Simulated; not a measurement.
# BiC5O5, r2SCAN: a self-consistent calculation at fixed positions

Program: an electronic-structure code (development build), plane waves with its own PAW datasets. The system is an isolated atom, molecule or cluster in a periodic box.

## Input

Lengths are in Å, energies in eV and positions fractional. Keys for the starting density, mixing and convergence are left out.

```yaml
crystal:
  lattice:
    - [14.271707, 0.0, 0.0]
    - [0.0, 14.271707, 0.0]
    - [0.0, 0.0, 14.271707]
  atoms:
    - { symbol: Bi, position: [0.5, 0.5, 0.5] }
    - { symbol: C, position: [0.656505747, 0.5, 0.5] }
    - { symbol: O, position: [0.737084754, 0.5, 0.5] }
    - { symbol: C, position: [0.421747127, 0.635537953, 0.5] }
    - { symbol: O, position: [0.381457623, 0.70532142, 0.5] }
    - { symbol: C, position: [0.421747127, 0.364462047, 0.5] }
    - { symbol: O, position: [0.381457623, 0.29467858, 0.5] }
    - { symbol: C, position: [0.5, 0.5, 0.656505747] }
    - { symbol: O, position: [0.5, 0.5, 0.737084754] }
    - { symbol: C, position: [0.5, 0.5, 0.343494253] }
    - { symbol: O, position: [0.5, 0.5, 0.262915246] }
kpoints:
  mp_grid: { grid: [1, 1, 1], shift: [0.0, 0.0, 0.0] }
magnetization:
  spin_polarized: true
scf:
  occupations: { method: fermi_dirac, width: 0.0361 }
hamiltonian:
  pseudopotentials: { kind: paw }
  xc: r2scan
basis:
  ecutwfc: 500
```

## Result

- Free energy: -16494.6723 eV per cell, -1499.5157 eV per atom (its zero depends on the PAW datasets)
- Energy extrapolated to zero smearing: -16494.6551 eV per cell
- Valence electrons: 65
- k-points at the start of the run: 1
- Spin: collinear
- Total spin moment of the cell: about -3.0 μB

Electrons near each atom are the smooth valence density's integral over a sphere (radii in Å: Bi 1.40, C 1.06, O 0.95). The spheres may overlap, only waves up to 11 Å⁻¹ are summed, and the values aren't ionic charges. The spin moments are the program's own, from other spheres that don't overlap.

| Atom | Electrons | Spin moment, μB |
|---|---|---|
| Bi 1 | 13.13 | -0.07 |
| C 2 | 4.82 | -0.07 |
| O 3 | 5.98 | -0.09 |
| C 4 | 4.82 | -0.07 |
| O 5 | 5.98 | -0.07 |
| C 6 | 4.82 | -0.07 |
| O 7 | 5.98 | -0.07 |
| C 8 | 4.82 | -0.05 |
| O 9 | 5.98 | -0.08 |
| C 10 | 4.82 | -0.05 |
| O 11 | 5.98 | -0.08 |

Long-wave Fourier components of the smooth valence density, as its integral over the cell times exp(-iG·r), in electrons:

| h k l | d, Å | Re | Im |
|---|---|---|---|
| 0 0 1 | 14.272 | -49.0 | 0.00 |
| 0 1 0 | 14.272 | -52.2 | 0.00 |
| 1 0 0 | 14.272 | -52.1 | -2.56 |
| 0 1 1 | 10.092 | 36.7 | 0.00 |
| 0 1 -1 | 10.092 | 36.7 | 0.00 |
| 1 0 1 | 10.092 | 36.7 | 2.52 |
| 1 0 -1 | 10.092 | 36.7 | 2.52 |
| 1 1 0 | 10.092 | 42.4 | -4.48 |
| 1 -1 0 | 10.092 | 42.4 | -4.48 |
| 1 1 1 | 8.240 | -27.4 | 4.40 |
| 1 1 -1 | 8.240 | -27.4 | 4.40 |
| 1 -1 1 | 8.240 | -27.4 | 4.40 |
| 1 -1 -1 | 8.240 | -27.4 | 4.40 |
| 0 0 2 | 7.136 | 26.8 | 0.00 |

This state isn't known to be the ground state.
